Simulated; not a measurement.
# Au5Ba, PBE0: a self-consistent calculation at fixed positions

Program: an electronic-structure code (development build), plane waves with its own PAW datasets. The cell is strained, with displaced atoms. It was generated, and needn't be a real material.

## Input

Lengths are in Å, energies in eV and positions fractional. Keys for the starting density, mixing and convergence are left out.

```yaml
crystal:
  lattice:
    - [2.85086, 4.975432, -0.0754]
    - [-2.788936, 4.93968, -0.029649]
    - [-0.036521, -0.048413, 4.672137]
  atoms:
    - { symbol: Au, position: [0.278329, 0.373835, 0.028915] }
    - { symbol: Au, position: [0.70342, 0.671961, 0.026228] }
    - { symbol: Ba, position: [0.022266, 0.971044, 0.032516] }
    - { symbol: Au, position: [0.489336, 0.508086, 0.513015] }
    - { symbol: Au, position: [0.4915, 0.010774, 0.520082] }
    - { symbol: Au, position: [0.00702, 0.473493, 0.51224] }
kpoints:
  mp_grid: { grid: [2, 2, 2], shift: [0, 0, 0] }
magnetization:
  spin_polarized: false
scf:
  occupations: { method: fermi_dirac }
hamiltonian:
  pseudopotentials: { kind: paw }
  xc: pbe0
basis:
  ecutwfc: 420
```

## Result

The hybrid ran on the mesh above. Its free energy and density were then corrected to a 4×4×4 mesh, by adding the change that a PBE run showed between the two meshes.

- Free energy: -71702.5990 eV per cell, -11950.4332 eV per atom (its zero depends on the PAW datasets)
- Valence electrons: 105
- k-points at the start of the run: 8
- Spin: not polarised

Electrons near each atom are the smooth valence density's integral over a sphere (radii in Å: Au 1.40, Ba 1.40). The spheres may overlap, only waves up to 11 Å⁻¹ are summed, and the values aren't ionic charges.

| Atom | Electrons |
|---|---|
| Au 1 | 17.96 |
| Au 2 | 17.91 |
| Ba 3 | 7.38 |
| Au 4 | 17.84 |
| Au 5 | 17.87 |
| Au 6 | 17.99 |

Long-wave Fourier components of the smooth valence density, as its integral over the cell times exp(-iG·r), in electrons:

| h k l | d, Å | Re | Im |
|---|---|---|---|
| 1 1 0 | 4.957 | -29.6 | 0.57 |
| 1 0 0 | 4.928 | -16.8 | -3.89 |
| 0 1 0 | 4.876 | -27.7 | 0.96 |
| 0 0 1 | 4.671 | -9.69 | -2.17 |
| 1 1 -1 | 3.435 | -0.08 | 2.35 |
| 1 0 -1 | 3.432 | 11.2 | 2.78 |
| 0 1 1 | 3.379 | 2.44 | 6.68 |
| 0 1 -1 | 3.367 | 1.26 | 3.88 |
| 1 1 1 | 3.365 | 0.92 | 3.20 |
| 1 0 1 | 3.350 | 10.6 | -0.23 |
| 2 1 0 | 2.866 | 11.9 | -2.27 |
| 1 2 0 | 2.836 | 12.9 | 0.02 |
| 1 -1 0 | 2.820 | 12.0 | 5.44 |
| 2 2 0 | 2.478 | 27.5 | 3.10 |

This state isn't known to be the ground state.
